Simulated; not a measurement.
# Mn, a composed functional: a self-consistent calculation at fixed positions

Program: an electronic-structure code (development build), plane waves with its own PAW datasets. The system is an isolated atom, molecule or cluster in a periodic box.

## Input

Lengths are in Å, energies in eV and positions fractional. Keys for the starting density, mixing and convergence are left out.

```yaml
crystal:
  lattice:
    - [11.198502, 0.0, 0.0]
    - [0.0, 9.849408, 0.0]
    - [0.0, 0.0, 10.135319]
  atoms:
    - { symbol: Mn, position: [0.900412, 0.744053, 0.978344] }
kpoints:
  mp_grid: { grid: [1, 1, 1], shift: [0.0, 0.0, 0.0] }
magnetization:
  spin_polarized: false
scf:
  occupations: { method: fermi_dirac }
  lower_state_search: "off"
hamiltonian:
  pseudopotentials: { kind: paw }
  xc: { exchange: r2scan, correlation: pbe }
basis:
  ecutwfc: 500
```

## Result

- Free energy: -3893.4655 eV per cell, -3893.4655 eV per atom (its zero depends on the PAW datasets)
- Energy extrapolated to zero smearing: -3893.0611 eV per cell
- Valence electrons: 15
- k-points at the start of the run: 1
- Spin: not polarised

Electrons near each atom are the smooth valence density's integral over a sphere (radii in Å: Mn 1.40). The spheres may overlap, only waves up to 11 Å⁻¹ are summed, and the values aren't ionic charges.

| Atom | Electrons |
|---|---|
| Mn 1 | 13.67 |

Long-wave Fourier components of the smooth valence density, as its integral over the cell times exp(-iG·r), in electrons:

| h k l | d, Å | Re | Im |
|---|---|---|---|
| 1 0 0 | 11.198 | 11.7 | 8.48 |
| 0 0 1 | 10.135 | 14.2 | 1.95 |
| 0 1 0 | 9.849 | -0.54 | 14.3 |
| 1 0 1 | 7.515 | 10.0 | 9.59 |
| 1 0 -1 | 7.515 | 12.3 | 6.53 |
| 1 1 0 | 7.396 | -8.53 | 10.9 |
| 1 -1 0 | 7.396 | 7.69 | -11.5 |
| 0 1 1 | 7.064 | -2.37 | 13.5 |
| 0 1 -1 | 7.064 | 1.36 | 13.7 |
| 1 1 1 | 5.974 | -9.56 | 9.31 |
| 1 1 -1 | 5.974 | -6.71 | 11.5 |
| 1 -1 1 | 5.974 | 8.84 | -9.99 |
| 1 -1 -1 | 5.974 | 5.84 | -12.0 |
| 2 0 0 | 5.599 | 4.13 | 12.5 |

A later search on this cell and these settings reached a state 1359 meV per atom lower, so the state above isn't the ground state.
